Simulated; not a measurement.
# Si2Pt2LaLuIn3, a composed functional: a self-consistent calculation at fixed positions

Program: an electronic-structure code (development build), plane waves with its own PAW datasets. The cell is a stack of two films. It was generated, and needn't be a real material.

## Input

Lengths are in Å, energies in eV and positions fractional. Keys for the starting density, mixing and convergence are left out.

```yaml
crystal:
  lattice:
    - [4.407208, 0.001588, -0.002911]
    - [0.001588, 4.40789, 0.001857]
    - [-0.006611, 0.004217, 10.017999]
  atoms:
    - { symbol: Si, position: [0.705885, 0.89798, 0.305002] }
    - { symbol: Si, position: [0.666158, 0.896788, 0.080755] }
    - { symbol: Pt, position: [0.105454, 0.847008, 0.424869] }
    - { symbol: Pt, position: [0.661817, 0.403058, 0.39579] }
    - { symbol: La, position: [0.117895, 0.442446, 0.180878] }
    - { symbol: Lu, position: [0.582976, 0.766941, 0.602167] }
    - { symbol: In, position: [0.069144, 0.272316, 0.584813] }
    - { symbol: In, position: [0.606665, 0.173412, 0.843678] }
    - { symbol: In, position: [0.131887, 0.744982, 0.862832] }
kpoints:
  mp_grid: { grid: [4, 4, 2], shift: [0.5, 0.5, 0.5] }
magnetization:
  spin_polarized: false
scf:
  occupations: { method: fermi_dirac, width: 0.0184 }
  lower_state_search: "off"
hamiltonian:
  pseudopotentials: { kind: paw }
  xc: { exchange: slater, correlation: pbe }
basis:
  ecutwfc: 420
```

## Result

- Free energy: -62126.9829 eV per cell, -6902.9981 eV per atom (its zero depends on the PAW datasets)
- Energy extrapolated to zero smearing: -62126.9828 eV per cell
- Valence electrons: 119
- k-points at the start of the run: 16
- Spin: not polarised

Electrons near each atom are the smooth valence density's integral over a sphere (radii in Å: Si 1.40, Pt 1.40, La 1.40, Lu 1.40, In 1.40). The spheres may overlap, only waves up to 11 Å⁻¹ are summed, and the values aren't ionic charges.

| Atom | Electrons |
|---|---|
| Si 1 | 4.25 |
| Si 2 | 3.26 |
| Pt 3 | 17.33 |
| Pt 4 | 17.24 |
| La 5 | 8.23 |
| Lu 6 | 23.04 |
| In 7 | 11.71 |
| In 8 | 11.49 |
| In 9 | 11.43 |

Long-wave Fourier components of the smooth valence density, as its integral over the cell times exp(-iG·r), in electrons:

| h k l | d, Å | Re | Im |
|---|---|---|---|
| 0 0 1 | 10.018 | -37.7 | 7.73 |
| 0 0 2 | 5.009 | 12.7 | 10.6 |
| 0 1 0 | 4.408 | -1.07 | 15.6 |
| 1 0 0 | 4.407 | -3.03 | 7.88 |
| 1 0 -1 | 4.036 | 5.12 | 2.56 |
| 0 1 1 | 4.036 | -5.15 | -0.20 |
| 0 1 -1 | 4.033 | 9.21 | -20.3 |
| 1 0 1 | 4.032 | 2.46 | -19.1 |
| 0 0 3 | 3.339 | -9.13 | 9.18 |
| 1 0 -2 | 3.311 | 1.38 | -7.56 |
| 0 1 2 | 3.311 | 8.99 | 9.10 |
| 0 1 -2 | 3.308 | -3.93 | 5.98 |
| 1 0 2 | 3.307 | 3.19 | 7.26 |
| 1 1 0 | 3.118 | 7.62 | -6.07 |

This state isn't known to be the ground state.
